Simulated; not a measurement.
# KTbSe2, a composed functional: a self-consistent calculation at fixed positions

Program: an electronic-structure code (development build), plane waves with its own PAW datasets. The cell is a known structure type with other elements put in, at an estimated volume. It was generated, and needn't be a real material.

## Input

Lengths are in Å, energies in eV and positions fractional. Keys for the starting density, mixing and convergence are left out.

```yaml
crystal:
  lattice:
    - [2.08194099, 3.60602597, 0.0]
    - [-2.08194099, 3.60602597, 0.0]
    - [-2.08194099, 1.20200532, 7.66298972]
  atoms:
    - { symbol: K, position: [0.5, 0.0, 0.5] }
    - { symbol: Tb, position: [0.0, 0.0, 0.0] }
    - { symbol: Se, position: [0.2653, 0.4694, 0.7959] }
    - { symbol: Se, position: [0.7347, 0.5306, 0.2041] }
kpoints:
  mp_grid: { grid: [5, 5, 3], shift: [0.0, 0.0, 0.5] }
magnetization:
  spin_polarized: false
scf:
  occupations: { method: gaussian, width: 0.0126 }
  lower_state_search: "off"
hamiltonian:
  pseudopotentials: { kind: paw }
  xc: { exchange: { b88: 0.51, rpbe: 0.49 }, correlation: pbe }
basis:
  ecutwfc: 420
```

## Result

- Free energy: -22463.2327 eV per cell, -5615.8082 eV per atom (its zero depends on the PAW datasets)
- Energy extrapolated to zero smearing: -22463.2313 eV per cell
- Valence electrons: 60
- k-points at the start of the run: 24
- Spin: not polarised

Electrons near each atom are the smooth valence density's integral over a sphere (radii in Å: K 1.40, Tb 1.40, Se 1.40). The spheres may overlap, only waves up to 11 Å⁻¹ are summed, and the values aren't ionic charges.

| Atom | Electrons |
|---|---|
| K 1 | 7.87 |
| Tb 2 | 16.83 |
| Se 3 | 15.09 |
| Se 4 | 15.09 |

Long-wave Fourier components of the smooth valence density, as its integral over the cell times exp(-iG·r), in electrons:

| h k l | d, Å | Re | Im |
|---|---|---|---|
| 0 0 1 | 7.663 | 17.8 | 0.00 |
| 0 0 2 | 3.832 | -1.44 | 0.00 |
| 1 1 0 | 3.562 | 4.88 | 0.00 |
| 0 1 1 | 3.562 | 4.88 | 0.00 |
| 1 0 0 | 3.562 | 4.88 | 0.00 |
| 0 1 0 | 3.441 | -4.93 | 0.00 |
| 1 0 -1 | 3.441 | -4.93 | 0.00 |
| 1 1 1 | 3.441 | -4.93 | 0.00 |
| 1 1 -1 | 3.055 | 37.5 | 0.00 |
| 0 1 2 | 3.055 | 37.5 | 0.00 |
| 1 0 1 | 3.055 | 37.5 | 0.00 |
| 0 1 -1 | 2.837 | -3.39 | 0.00 |
| 1 1 2 | 2.837 | -3.40 | 0.00 |
| 1 0 -2 | 2.837 | -3.40 | 0.00 |

A later search on this cell and these settings reached a state 11 meV per atom lower, so the state above isn't the ground state.
